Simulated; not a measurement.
# Sr9Te9, r2SCAN: a self-consistent calculation at fixed positions

Program: an electronic-structure code (development build), plane waves with its own PAW datasets. The cell is a slab in vacuum. It was generated, and needn't be a real material.

## Input

Lengths are in Å, energies in eV and positions fractional. Keys for the starting density, mixing and convergence are left out.

```yaml
crystal:
  lattice:
    - [4.740282, 0.0, 0.0]
    - [-1.994057, 4.020273, 0.0]
    - [0.0, 0.0, 42.542956]
  atoms:
    - { symbol: Sr, position: [0.782832, 0.229177, 0.067831] }
    - { symbol: Sr, position: [0.495526, 0.536734, 0.154887] }
    - { symbol: Sr, position: [0.191295, 0.82825, 0.240661] }
    - { symbol: Sr, position: [0.859032, 0.125347, 0.326143] }
    - { symbol: Sr, position: [0.601368, 0.444372, 0.415115] }
    - { symbol: Sr, position: [0.27737, 0.722367, 0.501571] }
    - { symbol: Sr, position: [0.985692, 0.035155, 0.588658] }
    - { symbol: Sr, position: [0.668124, 0.339861, 0.67706] }
    - { symbol: Sr, position: [0.376174, 0.617261, 0.766946] }
    - { symbol: Te, position: [0.42903, 0.566298, 0.023272] }
    - { symbol: Te, position: [0.117327, 0.864097, 0.110196] }
    - { symbol: Te, position: [0.827167, 0.184718, 0.195462] }
    - { symbol: Te, position: [0.513202, 0.483131, 0.282227] }
    - { symbol: Te, position: [0.230401, 0.773137, 0.371142] }
    - { symbol: Te, position: [0.931961, 0.094912, 0.457431] }
    - { symbol: Te, position: [0.628982, 0.37877, 0.54461] }
    - { symbol: Te, position: [0.316225, 0.683693, 0.633526] }
    - { symbol: Te, position: [0.05478, 0.003519, 0.72213] }
kpoints:
  mp_grid: { grid: [4, 5, 1], shift: [0.0, 0.0, 0.0] }
magnetization:
  spin_polarized: false
scf:
  occupations: { method: fermi_dirac }
  lower_state_search: "off"
hamiltonian:
  pseudopotentials: { kind: paw }
  xc: r2scan
basis:
  ecutwfc: 500
```

## Result

- Free energy: -94981.1990 eV per cell, -5276.7333 eV per atom (its zero depends on the PAW datasets)
- Energy extrapolated to zero smearing: -94981.1041 eV per cell
- Valence electrons: 234
- k-points at the start of the run: 11
- Spin: not polarised

Electrons near each atom are the smooth valence density's integral over a sphere (radii in Å: Sr 1.40, Te 1.40). The spheres may overlap, only waves up to 11 Å⁻¹ are summed, and the values aren't ionic charges.

| Atom | Electrons |
|---|---|
| Sr 1 | 8.02 |
| Sr 2 | 8.03 |
| Sr 3 | 8.02 |
| Sr 4 | 8.00 |
| Sr 5 | 8.02 |
| Sr 6 | 8.01 |
| Sr 7 | 8.00 |
| Sr 8 | 8.01 |
| Sr 9 | 7.95 |
| Te 10 | 14.03 |
| Te 11 | 14.27 |
| Te 12 | 14.29 |
| Te 13 | 14.30 |
| Te 14 | 14.27 |
| Te 15 | 14.29 |
| Te 16 | 14.28 |
| Te 17 | 14.27 |
| Te 18 | 14.26 |

Long-wave Fourier components of the smooth valence density, as its integral over the cell times exp(-iG·r), in electrons:

| h k l | d, Å | Re | Im |
|---|---|---|---|
| 0 0 1 | 42.543 | -44.5 | -39.0 |
| 0 0 2 | 21.271 | -8.09 | -45.3 |
| 0 0 3 | 14.181 | 12.5 | -24.7 |
| 0 0 4 | 10.636 | 10.1 | -2.79 |
| 0 0 5 | 8.509 | -3.46 | -1.95 |
| 0 0 6 | 7.090 | -5.67 | -10.3 |
| 0 0 7 | 6.078 | 4.75 | -12.8 |
| 0 0 8 | 5.318 | 9.20 | -6.90 |
| 0 0 9 | 4.727 | 1.58 | 2.61 |
| 0 0 10 | 4.254 | -3.40 | -5.97 |
| 1 0 0 | 4.247 | -3.77 | -10.7 |
| 1 0 1 | 4.226 | 4.69 | -1.04 |
| 1 0 -1 | 4.226 | -14.4 | -3.50 |
| 1 0 2 | 4.164 | -4.92 | 3.49 |

This state isn't known to be the ground state.
